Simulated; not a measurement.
# Cs2PtCl6, PBE: a self-consistent calculation at fixed positions

Program: an electronic-structure code (development build), plane waves with its own PAW datasets. The cell is a slab in vacuum. It was generated, and needn't be a real material.

## Input

Lengths are in Å, energies in eV and positions fractional. Keys for the starting density, mixing and convergence are left out.

```yaml
crystal:
  lattice:
    - [7.450091, 0.0, 0.0]
    - [-0.401205, 7.365983, 0.0]
    - [0.0, 0.0, 13.409957]
  atoms:
    - { symbol: Cs, position: [0.13745, 0.36991, 0.105749] }
    - { symbol: Cs, position: [0.629958, 0.871551, 0.097676] }
    - { symbol: Pt, position: [0.637497, 0.376965, 0.289815] }
    - { symbol: Cl, position: [0.128541, 0.86743, 0.092493] }
    - { symbol: Cl, position: [0.879107, 0.612439, 0.291286] }
    - { symbol: Cl, position: [0.628856, 0.375865, 0.099738] }
    - { symbol: Cl, position: [0.398221, 0.138801, 0.283263] }
    - { symbol: Cl, position: [0.396438, 0.607444, 0.280716] }
    - { symbol: Cl, position: [0.875051, 0.13753, 0.298242] }
kpoints:
  mp_grid: { grid: [3, 3, 1], shift: [0.5, 0.0, 0.0] }
magnetization:
  spin_polarized: false
scf:
  occupations: { method: fermi_dirac, width: 0.0419 }
  lower_state_search: "off"
hamiltonian:
  pseudopotentials: { kind: paw }
  xc: pbe
basis:
  ecutwfc: 420
```

## Result

- Free energy: -30349.5412 eV per cell, -3372.1712 eV per atom (its zero depends on the PAW datasets)
- Energy extrapolated to zero smearing: -30349.4926 eV per cell
- Valence electrons: 78
- k-points at the start of the run: 5
- Spin: not polarised

Electrons near each atom are the smooth valence density's integral over a sphere (radii in Å: Cs 1.40, Pt 1.40, Cl 1.28). The spheres may overlap, only waves up to 11 Å⁻¹ are summed, and the values aren't ionic charges.

| Atom | Electrons |
|---|---|
| Cs 1 | 6.68 |
| Cs 2 | 6.67 |
| Pt 3 | 16.56 |
| Cl 4 | 6.10 |
| Cl 5 | 6.11 |
| Cl 6 | 6.09 |
| Cl 7 | 6.12 |
| Cl 8 | 6.09 |
| Cl 9 | 6.07 |

Long-wave Fourier components of the smooth valence density, as the integral over the cell of the density times exp(-iG·r), in electrons:

| h k l | d, Å | Re | Im |
|---|---|---|---|
| 0 0 1 | 13.410 | 13.6 | -61.1 |
| 1 0 0 | 7.439 | -11.7 | 13.2 |
| 0 1 0 | 7.366 | -13.2 | -12.6 |
| 0 0 2 | 6.705 | -27.3 | -5.92 |
| 1 0 1 | 6.505 | 14.4 | 7.07 |
| 1 0 -1 | 6.505 | -10.5 | -15.3 |
| 0 1 1 | 6.456 | -9.25 | 16.7 |
| 0 1 -1 | 6.456 | 15.4 | -9.03 |
| 1 -1 0 | 5.383 | -0.50 | -14.3 |
| 1 1 0 | 5.097 | 14.2 | -0.61 |
| 1 -1 1 | 4.995 | -12.9 | 3.98 |
| 1 -1 -1 | 4.995 | 14.2 | 2.77 |
| 1 0 2 | 4.981 | 2.73 | -13.9 |
| 1 0 -2 | 4.981 | 16.8 | -6.59 |

This state isn't known to be the ground state.
